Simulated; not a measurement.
# EuCa2As2, PBE: a self-consistent calculation at fixed positions

Program: an electronic-structure code (development build), plane waves with its own PAW datasets. The cell is a known structure type with other elements put in, then strained and with its atoms displaced. It was generated, and needn't be a real material.

## Input

Lengths are in Å, energies in eV and positions fractional. Keys for the starting density, mixing and convergence are left out.

```yaml
crystal:
  lattice:
    - [-3.073593, 3.045994, -0.001579]
    - [0.003056, 3.045618, 6.681454]
    - [3.076086, 3.048512, 8.8e-05]
  atoms:
    - { symbol: Eu, position: [0.030329, 0.003958, 0.994494] }
    - { symbol: Ca, position: [0.746769, 0.536087, 0.238651] }
    - { symbol: Ca, position: [0.282338, 0.531088, 0.736469] }
    - { symbol: As, position: [0.604287, 0.732748, 0.646663] }
    - { symbol: As, position: [0.377895, 0.28623, 0.355025] }
kpoints:
  mp_grid: { grid: [5, 3, 5], shift: [0.5, 0.5, 0.0] }
magnetization:
  spin_polarized: true
scf:
  occupations: { method: fermi_dirac }
hamiltonian:
  pseudopotentials: { kind: paw }
  xc: pbe
basis:
  ecutwfc: 420
```

## Result

- Free energy: -22114.2902 eV per cell, -4422.8580 eV per atom (its zero depends on the PAW datasets)
- Energy extrapolated to zero smearing: -22114.2540 eV per cell
- Valence electrons: 67
- k-points at the start of the run: 38
- Spin: collinear
- Total spin moment of the cell: about 7.0 μB

Electrons near each atom are the smooth valence density's integral over a sphere (radii in Å: Eu 1.40, Ca 1.40, As 1.40). The spheres may overlap, only waves up to 11 Å⁻¹ are summed, and the values aren't ionic charges. The spin moments are the program's own, from other spheres that don't overlap.

| Atom | Electrons | Spin moment, μB |
|---|---|---|
| Eu 1 | 14.69 | 6.85 |
| Ca 2 | 8.91 | 0.00 |
| Ca 3 | 9.01 | 0.00 |
| As 4 | 14.49 | -0.03 |
| As 5 | 14.21 | -0.04 |

Long-wave Fourier components of the smooth valence density, as its integral over the cell times exp(-iG·r), in electrons:

| h k l | d, Å | Re | Im |
|---|---|---|---|
| 0 1 0 | 6.682 | -6.80 | 3.49 |
| 0 1 1 | 4.120 | -4.01 | 1.14 |
| 0 0 1 | 4.120 | -2.71 | 0.51 |
| 1 0 0 | 4.117 | -8.01 | -3.21 |
| 1 1 0 | 4.116 | 0.66 | -2.96 |
| 0 2 0 | 3.341 | 1.38 | -3.15 |
| 0 2 1 | 3.105 | 26.9 | -2.18 |
| 0 1 -1 | 3.105 | 28.3 | -1.57 |
| 1 -1 0 | 3.105 | 27.3 | 0.45 |
| 1 2 0 | 3.103 | 28.3 | -3.09 |
| 1 0 -1 | 3.075 | 18.5 | 0.95 |
| 1 1 1 | 3.047 | 18.9 | 0.58 |
| 1 -1 -1 | 2.794 | 20.1 | -1.38 |
| 1 1 -1 | 2.793 | 11.6 | -6.16 |

This state isn't known to be the ground state.
